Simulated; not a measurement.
# As4KClO5, a composed functional: a self-consistent calculation at fixed positions

Program: an electronic-structure code (development build), plane waves with its own PAW datasets. The cell is a crystal's, with a point defect. It was generated, and needn't be a real material.

## Input

Lengths are in Å, energies in eV and positions fractional. Keys for the starting density, mixing and convergence are left out.

```yaml
crystal:
  lattice:
    - [5.289108, -0.029283, -0.017895]
    - [-2.669914, 4.581831, -0.003428]
    - [-0.0303, -0.024196, 8.908367]
  atoms:
    - { symbol: As, position: [0.33832, 0.676613, 0.298705] }
    - { symbol: As, position: [0.660069, 0.332578, 0.296548] }
    - { symbol: As, position: [0.341103, 0.681056, 0.71304] }
    - { symbol: As, position: [0.677342, 0.340958, 0.702135] }
    - { symbol: K, position: [0.999648, 0.999942, 0.999038] }
    - { symbol: Cl, position: [0.995632, 0.00278, 0.501476] }
    - { symbol: O, position: [0.500308, 0.494292, 0.187657] }
    - { symbol: O, position: [0.991522, 0.499407, 0.186215] }
    - { symbol: O, position: [0.499622, 0.500923, 0.816234] }
    - { symbol: O, position: [0.501301, 0.994841, 0.823696] }
    - { symbol: O, position: [0.013588, 0.513654, 0.812154] }
kpoints:
  mp_grid: { grid: [4, 4, 2], shift: [0.5, 0.0, 0.0] }
magnetization:
  spin_polarized: false
scf:
  occupations: { method: fermi_dirac, width: 0.0329 }
  lower_state_search: "off"
hamiltonian:
  pseudopotentials: { kind: paw }
  xc: { exchange: r2scan, correlation: pbe }
basis:
  ecutwfc: 500
```

## Result

- Free energy: -24925.4135 eV per cell, -2265.9467 eV per atom (its zero depends on the PAW datasets)
- Energy extrapolated to zero smearing: -24925.4135 eV per cell
- Valence electrons: 106
- k-points at the start of the run: 16
- Spin: not polarised

Electrons near each atom are the smooth valence density's integral over a sphere (radii in Å: As 1.40, K 1.40, Cl 1.28, O 0.95). The spheres may overlap, only waves up to 11 Å⁻¹ are summed, and the values aren't ionic charges.

| Atom | Electrons |
|---|---|
| As 1 | 14.26 |
| As 2 | 14.63 |
| As 3 | 15.43 |
| As 4 | 14.61 |
| K 5 | 7.78 |
| Cl 6 | 6.18 |
| O 7 | 5.80 |
| O 8 | 5.77 |
| O 9 | 5.79 |
| O 10 | 5.82 |
| O 11 | 5.87 |

Long-wave Fourier components of the smooth valence density, as its integral over the cell times exp(-iG·r), in electrons:

| h k l | d, Å | Re | Im |
|---|---|---|---|
| 0 0 1 | 8.908 | -2.47 | 5.45 |
| 1 -1 0 | 4.599 | -18.3 | -0.46 |
| 0 1 0 | 4.567 | -27.0 | 1.53 |
| 1 0 0 | 4.555 | -18.3 | 0.60 |
| 0 0 2 | 4.454 | -46.1 | 5.75 |
| 1 -1 -1 | 4.092 | 7.00 | 5.54 |
| 1 -1 1 | 4.081 | 4.73 | -4.83 |
| 0 1 -1 | 4.073 | 3.36 | -3.93 |
| 1 0 -1 | 4.070 | 5.46 | 2.77 |
| 0 1 1 | 4.055 | 0.42 | 4.88 |
| 1 0 1 | 4.042 | 5.86 | -4.39 |
| 1 -1 -2 | 3.205 | 31.3 | 4.01 |
| 1 0 -2 | 3.198 | 27.6 | 5.31 |
| 0 1 -2 | 3.197 | 36.9 | -4.91 |

This state isn't known to be the ground state.
